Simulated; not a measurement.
# HfGe6Fe6, r2SCAN: a self-consistent calculation at fixed positions

Program: an electronic-structure code (development build), plane waves with its own PAW datasets. The cell is strained, with displaced atoms. It was generated, and needn't be a real material.

## Input

Lengths are in Å, energies in eV and positions fractional. Keys for the starting density, mixing and convergence are left out.

```yaml
crystal:
  lattice:
    - [2.394023, 4.237315, 0.032008]
    - [-2.315996, 4.192266, -0.105454]
    - [0.220279, -0.067952, 7.887058]
  atoms:
    - { symbol: Hf, position: [0.022553, 0.996617, 0.982518] }
    - { symbol: Ge, position: [0.370616, 0.325588, 0.53464] }
    - { symbol: Ge, position: [0.722182, 0.689605, 0.495075] }
    - { symbol: Ge, position: [0.314681, 0.304773, 0.995935] }
    - { symbol: Ge, position: [0.657329, 0.750531, 0.984778] }
    - { symbol: Ge, position: [0.995786, 0.0469, 0.315918] }
    - { symbol: Ge, position: [0.953302, 0.050355, 0.638433] }
    - { symbol: Fe, position: [0.403203, 0.522335, 0.267504] }
    - { symbol: Fe, position: [0.434814, 0.087206, 0.253644] }
    - { symbol: Fe, position: [0.928258, 0.484654, 0.261738] }
    - { symbol: Fe, position: [0.986639, 0.486497, 0.725385] }
    - { symbol: Fe, position: [0.521666, 0.023306, 0.786804] }
    - { symbol: Fe, position: [0.395034, 0.55139, 0.764601] }
kpoints:
  mp_grid: { grid: [4, 5, 3], shift: [0.0, 0.0, 0.0] }
magnetization:
  spin_polarized: false
scf:
  occupations: { method: fermi_dirac, width: 0.0177 }
  lower_state_search: "off"
hamiltonian:
  pseudopotentials: { kind: paw }
  xc: r2scan
basis:
  ecutwfc: 500
```

## Result

- Free energy: -68455.3139 eV per cell, -5265.7934 eV per atom (its zero depends on the PAW datasets)
- Energy extrapolated to zero smearing: -68455.3056 eV per cell
- Valence electrons: 206
- k-points at the start of the run: 31
- Spin: not polarised

Electrons near each atom are the smooth valence density's integral over a sphere (radii in Å: Hf 1.40, Ge 1.40, Fe 1.40). The spheres may overlap, only waves up to 11 Å⁻¹ are summed, and the values aren't ionic charges.

| Atom | Electrons |
|---|---|
| Hf 1 | 24.37 |
| Ge 2 | 13.96 |
| Ge 3 | 13.76 |
| Ge 4 | 14.35 |
| Ge 5 | 14.15 |
| Ge 6 | 13.98 |
| Ge 7 | 13.52 |
| Fe 8 | 16.61 |
| Fe 9 | 16.93 |
| Fe 10 | 17.05 |
| Fe 11 | 16.91 |
| Fe 12 | 17.39 |
| Fe 13 | 16.76 |

Long-wave Fourier components of the smooth valence density, as its integral over the cell times exp(-iG·r), in electrons:

| h k l | d, Å | Re | Im |
|---|---|---|---|
| 0 0 1 | 7.876 | 10.0 | 4.22 |
| 1 1 0 | 4.214 | -14.5 | 7.28 |
| 1 0 0 | 4.142 | 0.63 | -9.82 |
| 0 1 0 | 4.074 | 1.23 | -10.4 |
| 0 0 2 | 3.938 | -22.6 | 10.1 |
| 1 1 -1 | 3.744 | 13.1 | -1.53 |
| 1 0 1 | 3.730 | -0.16 | -10.1 |
| 0 1 -1 | 3.708 | 25.9 | 2.40 |
| 1 1 1 | 3.688 | -4.85 | -3.32 |
| 1 0 -1 | 3.605 | 3.96 | -7.40 |
| 0 1 1 | 3.535 | 13.6 | 5.45 |
| 0 1 -2 | 2.918 | 28.7 | 2.71 |
| 1 0 2 | 2.915 | 9.65 | 1.69 |
| 1 1 -2 | 2.904 | -0.06 | -1.91 |

This state isn't known to be the ground state.
